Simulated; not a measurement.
# PdBCl6Cs2, PBE: a self-consistent calculation at fixed positions

Program: an electronic-structure code (development build), plane waves with its own PAW datasets. The cell is a crystal's, with a point defect. It was generated, and needn't be a real material.

## Input

Lengths are in Å, energies in eV and positions fractional. Keys for the starting density, mixing and convergence are left out.

```yaml
crystal:
  lattice:
    - [0.046956, 7.198448, -0.135385]
    - [7.234781, 0.046956, 0.090097]
    - [3.574956, 3.721745, -5.376703]
  atoms:
    - { symbol: Pd, position: [0.994143, 0.015438, 0.026824] }
    - { symbol: B, position: [0.485346, 0.561401, 0.983859] }
    - { symbol: Cl, position: [0.296211, 0.2882, 0.441881] }
    - { symbol: Cl, position: [0.734027, 0.744037, 0.589079] }
    - { symbol: Cs, position: [0.750278, 0.232195, 0.536202] }
    - { symbol: Cs, position: [0.226707, 0.725243, 0.494396] }
    - { symbol: Cl, position: [0.23014, 0.232927, 0.985851] }
    - { symbol: Cl, position: [0.271641, 0.821273, 0.985498] }
    - { symbol: Cl, position: [0.760476, 0.758057, 0.986996] }
    - { symbol: Cl, position: [0.798731, 0.208497, 0.004592] }
kpoints:
  mp_grid: { grid: [3, 3, 4], shift: [0.0, 0.5, 0.5] }
magnetization:
  spin_polarized: false
scf:
  occupations: { method: fermi_dirac }
  lower_state_search: "off"
hamiltonian:
  pseudopotentials: { kind: paw }
  xc: pbe
basis:
  ecutwfc: 420
```

## Result

- Free energy: -24953.5511 eV per cell, -2495.3551 eV per atom (its zero depends on the PAW datasets)
- Energy extrapolated to zero smearing: -24953.5016 eV per cell
- Valence electrons: 81
- k-points at the start of the run: 18
- Spin: not polarised

Electrons near each atom are the smooth valence density's integral over a sphere (radii in Å: Pd 1.40, B 1.15, Cl 1.28, Cs 1.40). The spheres may overlap, only waves up to 11 Å⁻¹ are summed, and the values aren't ionic charges.

| Atom | Electrons |
|---|---|
| Pd 1 | 17.75 |
| B 2 | 2.00 |
| Cl 3 | 6.10 |
| Cl 4 | 6.18 |
| Cs 5 | 6.69 |
| Cs 6 | 6.70 |
| Cl 7 | 6.34 |
| Cl 8 | 6.22 |
| Cl 9 | 6.15 |
| Cl 10 | 6.56 |

Long-wave Fourier components of the smooth valence density, as its integral over the cell times exp(-iG·r), in electrons:

| h k l | d, Å | Re | Im |
|---|---|---|---|
| 1 0 1 | 6.077 | 10.6 | -1.90 |
| 0 1 0 | 6.063 | 16.8 | -1.01 |
| 0 1 1 | 5.923 | 15.8 | -2.70 |
| 1 0 0 | 5.869 | 14.3 | 0.41 |
| 0 0 1 | 5.350 | 17.7 | 1.05 |
| 1 1 1 | 5.136 | 15.5 | -12.9 |
| 1 -1 0 | 5.066 | 17.3 | 5.06 |
| 1 -1 1 | 3.762 | 15.8 | 1.35 |
| 1 1 2 | 3.722 | 14.7 | -6.59 |
| 1 1 0 | 3.688 | 13.9 | -0.99 |
| 0 2 1 | 3.616 | 14.1 | -6.89 |
| 1 -1 -1 | 3.600 | 15.0 | 4.53 |
| 2 0 1 | 3.597 | 14.2 | -0.67 |
| 1 0 2 | 3.244 | 20.1 | -5.82 |

This state isn't known to be the ground state.
